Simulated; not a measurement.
# P2Al2C9Cs2, a composed functional: a self-consistent calculation at fixed positions

Program: an electronic-structure code (development build), plane waves with its own PAW datasets. The cell is a known structure type with other elements put in, at an estimated volume. It was generated, and needn't be a real material.

## Input

Lengths are in Å, energies in eV and positions fractional. Keys for the starting density, mixing and convergence are left out.

```yaml
crystal:
  lattice:
    - [7.190607, 0.0, 0.0]
    - [-0.738475, 8.122375, 0.0]
    - [-1.566251, -1.629893, 4.456083]
  atoms:
    - { symbol: P, position: [0.8555, 0.2769, 0.1248] }
    - { symbol: P, position: [0.1445, 0.7231, 0.8752] }
    - { symbol: Al, position: [0.7241, 0.4694, 0.6738] }
    - { symbol: Al, position: [0.2759, 0.5306, 0.3262] }
    - { symbol: C, position: [0.79, 0.2812, 0.436] }
    - { symbol: C, position: [0.21, 0.7188, 0.564] }
    - { symbol: C, position: [0.772, 0.1098, 0.878] }
    - { symbol: C, position: [0.228, 0.8902, 0.122] }
    - { symbol: C, position: [0.762, 0.432, 0.041] }
    - { symbol: C, position: [0.238, 0.568, 0.959] }
    - { symbol: C, position: [0.913, 0.6721, 0.792] }
    - { symbol: C, position: [0.087, 0.3279, 0.208] }
    - { symbol: C, position: [0.5, 0.5, 0.5] }
    - { symbol: Cs, position: [0.7033, 0.8477, 0.2835] }
    - { symbol: Cs, position: [0.2967, 0.1523, 0.7165] }
kpoints:
  mp_grid: { grid: [3, 3, 4], shift: [0.0, 0.5, 0.5] }
magnetization:
  spin_polarized: false
scf:
  occupations: { method: methfessel_paxton, width: 0.0286 }
  lower_state_search: "off"
hamiltonian:
  pseudopotentials: { kind: paw }
  xc: { exchange: { slater: 0.39, b88: 0.61 }, correlation: lyp }
total_charge: -1
basis:
  ecutwfc: 420
```

## Result

- Free energy: -15891.1120 eV per cell, -1059.4075 eV per atom (its zero depends on the PAW datasets)
- Energy extrapolated to zero smearing: -15891.1120 eV per cell
- Valence electrons: 71
- k-points at the start of the run: 18
- Spin: not polarised

Electrons near each atom are the smooth valence density's integral over a sphere (radii in Å: P 1.39, Al 1.40, C 1.06, Cs 1.40). The spheres may overlap, only waves up to 11 Å⁻¹ are summed, and the values aren't ionic charges.

| Atom | Electrons |
|---|---|
| P 1 | 7.93 |
| P 2 | 7.93 |
| Al 3 | 4.08 |
| Al 4 | 4.08 |
| C 5 | 3.73 |
| C 6 | 3.73 |
| C 7 | 3.95 |
| C 8 | 3.95 |
| C 9 | 3.93 |
| C 10 | 3.93 |
| C 11 | 4.00 |
| C 12 | 4.00 |
| C 13 | 3.89 |
| Cs 14 | 6.72 |
| Cs 15 | 6.72 |

Long-wave Fourier components of the smooth valence density, as its integral over the cell times exp(-iG·r), in electrons:

| h k l | d, Å | Re | Im |
|---|---|---|---|
| 0 1 0 | 7.628 | -7.17 | 0.00 |
| 1 0 0 | 6.687 | 6.04 | 0.00 |
| 1 -1 0 | 5.624 | -8.79 | 0.00 |
| 0 1 -1 | 4.596 | 1.93 | 0.00 |
| 1 1 0 | 4.589 | 5.44 | 0.00 |
| 1 0 -1 | 4.531 | 0.85 | 0.00 |
| 0 0 1 | 4.456 | 4.18 | 0.00 |
| 1 1 -1 | 4.319 | 6.45 | 0.00 |
| 0 2 0 | 3.814 | -6.41 | 0.00 |
| 1 -2 0 | 3.646 | -1.04 | 0.00 |
| 1 -1 -1 | 3.577 | -16.7 | 0.00 |
| 0 2 -1 | 3.565 | -16.2 | 0.00 |
| 1 -1 1 | 3.414 | 3.71 | 0.00 |
| 0 1 1 | 3.376 | -1.01 | 0.00 |

This state isn't known to be the ground state.
